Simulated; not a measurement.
# F8Lu2Cr2, r2SCAN: a self-consistent calculation at fixed positions

Program: an electronic-structure code (development build), plane waves with its own PAW datasets. The cell is a known structure type with other elements put in, at an estimated volume. It was generated, and needn't be a real material.

## Input

Lengths are in Å, energies in eV and positions fractional. Keys for the starting density, mixing and convergence are left out.

```yaml
crystal:
  lattice:
    - [-3.64437885, 3.64437885, 3.21807492]
    - [3.64437885, -3.64437885, 3.21807492]
    - [3.64437885, 3.64437885, -3.21807492]
  atoms:
    - { symbol: F, position: [0.54, 0.35, 0.19] }
    - { symbol: F, position: [0.1, 0.41, 0.31] }
    - { symbol: F, position: [0.16, 0.35, 0.81] }
    - { symbol: F, position: [0.1, 0.79, 0.69] }
    - { symbol: F, position: [0.21, 0.9, 0.31] }
    - { symbol: F, position: [0.65, 0.46, 0.81] }
    - { symbol: F, position: [0.59, 0.9, 0.69] }
    - { symbol: F, position: [0.65, 0.84, 0.19] }
    - { symbol: Lu, position: [0.0, 0.0, 0.0] }
    - { symbol: Lu, position: [0.75, 0.25, 0.5] }
    - { symbol: Cr, position: [0.5, 0.5, 0.0] }
    - { symbol: Cr, position: [0.25, 0.75, 0.5] }
kpoints:
  mp_grid: { grid: [4, 4, 4], shift: [0.5, 0.5, 0.5] }
magnetization:
  spin_polarized: false
scf:
  occupations: { method: fermi_dirac }
  lower_state_search: "off"
hamiltonian:
  pseudopotentials: { kind: paw }
  xc: r2scan
total_charge: -2
basis:
  ecutwfc: 500
```

## Result

- Free energy: -42705.0936 eV per cell, -3558.7578 eV per atom (its zero depends on the PAW datasets)
- Energy extrapolated to zero smearing: -42704.8912 eV per cell
- Valence electrons: 136
- k-points at the start of the run: 11
- Spin: not polarised

Electrons near each atom are the smooth valence density's integral over a sphere (radii in Å: F 0.96, Lu 1.40, Cr 1.40). The spheres may overlap, only waves up to 11 Å⁻¹ are summed, and the values aren't ionic charges.

| Atom | Electrons |
|---|---|
| F 1 | 6.88 |
| F 2 | 6.88 |
| F 3 | 6.88 |
| F 4 | 6.88 |
| F 5 | 6.88 |
| F 6 | 6.88 |
| F 7 | 6.88 |
| F 8 | 6.88 |
| Lu 9 | 22.95 |
| Lu 10 | 22.95 |
| Cr 11 | 16.71 |
| Cr 12 | 16.71 |

Long-wave Fourier components of the smooth valence density, as its integral over the cell times exp(-iG·r), in electrons:

| h k l | d, Å | Re | Im |
|---|---|---|---|
| 0 1 0 | 4.824 | 5.55 | -5.55 |
| 0 1 -1 | 4.824 | 5.55 | 5.55 |
| 1 0 0 | 4.824 | 5.55 | 5.55 |
| 1 0 -1 | 4.824 | 5.55 | -5.55 |
| 1 -1 1 | 3.644 | 65.3 | 0.00 |
| 1 -1 -1 | 3.644 | 65.3 | 0.00 |
| 0 1 1 | 2.908 | 0.32 | 0.32 |
| 0 1 -2 | 2.908 | 0.32 | -0.32 |
| 1 0 1 | 2.908 | 0.32 | -0.32 |
| 1 0 -2 | 2.908 | 0.32 | 0.32 |
| 1 -2 0 | 2.908 | 0.32 | -0.32 |
| 1 -2 1 | 2.908 | 0.32 | 0.32 |
| 2 -1 0 | 2.908 | 0.32 | -0.32 |
| 2 -1 -1 | 2.908 | 0.32 | 0.32 |

This state isn't known to be the ground state.
